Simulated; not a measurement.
# Cu3NbS4, PBE +U: a self-consistent calculation at fixed positions

Program: an electronic-structure code (development build), plane waves with its own PAW datasets. The cell matches entry 2206580 of the Crystallography Open Database, at 1.004 times its volume per atom.

## Input

Lengths are in Å, energies in eV and positions fractional. Keys for the starting density, mixing and convergence are left out.

```yaml
crystal:
  lattice:
    - [5.506809, 0.0, 0.0]
    - [0.0, 5.506809, 0.0]
    - [0.0, 0.0, 5.506809]
  atoms:
    - { symbol: Cu, position: [0.5, 0.0, 0.0] }
    - { symbol: Cu, position: [0.0, 0.5, 0.0] }
    - { symbol: Cu, position: [0.0, 0.0, 0.5] }
    - { symbol: Nb, position: [0.0, 0.0, 0.0] }
    - { symbol: S, position: [0.2426, 0.2426, 0.2426] }
    - { symbol: S, position: [0.2426, 0.7574, 0.7574] }
    - { symbol: S, position: [0.7574, 0.7574, 0.2426] }
    - { symbol: S, position: [0.7574, 0.2426, 0.7574] }
kpoints:
  mp_grid: { grid: [3, 3, 3], shift: [0.0, 0.0, 0.0] }
magnetization:
  spin_polarized: false
scf:
  occupations: { method: gaussian, width: 0.232 }
hamiltonian:
  pseudopotentials: { kind: paw }
  xc: pbe
  hubbard:
    projectors: all-electron-ortho-atomic
    sites:
      - { species: Cu, l: d, u_eff: 2.21 }
      - { species: Nb, l: d, u_eff: 2.92 }
      - { species: S, l: p, u_eff: 0.0 }
    v: [{ species: [Cu, S], l: [d, p], v: 0.61, r_cut: 2.834 }]
basis:
  ecutwfc: 420
```

## Result

- Free energy: -28036.7181 eV per cell, -3504.5898 eV per atom (its zero depends on the PAW datasets)
- Energy extrapolated to zero smearing: -28036.7181 eV per cell
- Valence electrons: 94
- k-points at the start of the run: 4
- Spin: not polarised

Electrons near each atom are the smooth valence density's integral over a sphere (radii in Å: Cu 1.40, Nb 1.40, S 1.32). The spheres may overlap, only waves up to 11 Å⁻¹ are summed, and the values aren't ionic charges.

| Atom | Electrons |
|---|---|
| Cu 1 | 18.75 |
| Cu 2 | 18.75 |
| Cu 3 | 18.75 |
| Nb 4 | 11.74 |
| S 5 | 5.46 |
| S 6 | 5.46 |
| S 7 | 5.46 |
| S 8 | 5.46 |

Long-wave Fourier components of the smooth valence density, as its integral over the cell times exp(-iG·r), in electrons:

| h k l | d, Å | Re | Im |
|---|---|---|---|
| 0 0 1 | 5.507 | 28.6 | 0.00 |
| 0 1 0 | 5.507 | 28.6 | 0.00 |
| 1 0 0 | 5.507 | 28.6 | 0.00 |
| 0 1 1 | 3.894 | -7.45 | 0.00 |
| 0 1 -1 | 3.894 | -7.45 | 0.00 |
| 1 0 1 | 3.894 | -7.45 | 0.00 |
| 1 0 -1 | 3.894 | -7.45 | 0.00 |
| 1 1 0 | 3.894 | -7.45 | 0.00 |
| 1 -1 0 | 3.894 | -7.45 | 0.00 |
| 1 1 1 | 3.179 | -37.6 | 11.4 |
| 1 1 -1 | 3.179 | -37.6 | -11.4 |
| 1 -1 1 | 3.179 | -37.6 | -11.4 |
| 1 -1 -1 | 3.179 | -37.6 | 11.4 |
| 0 0 2 | 2.753 | 39.3 | 0.00 |

This state isn't known to be the ground state.
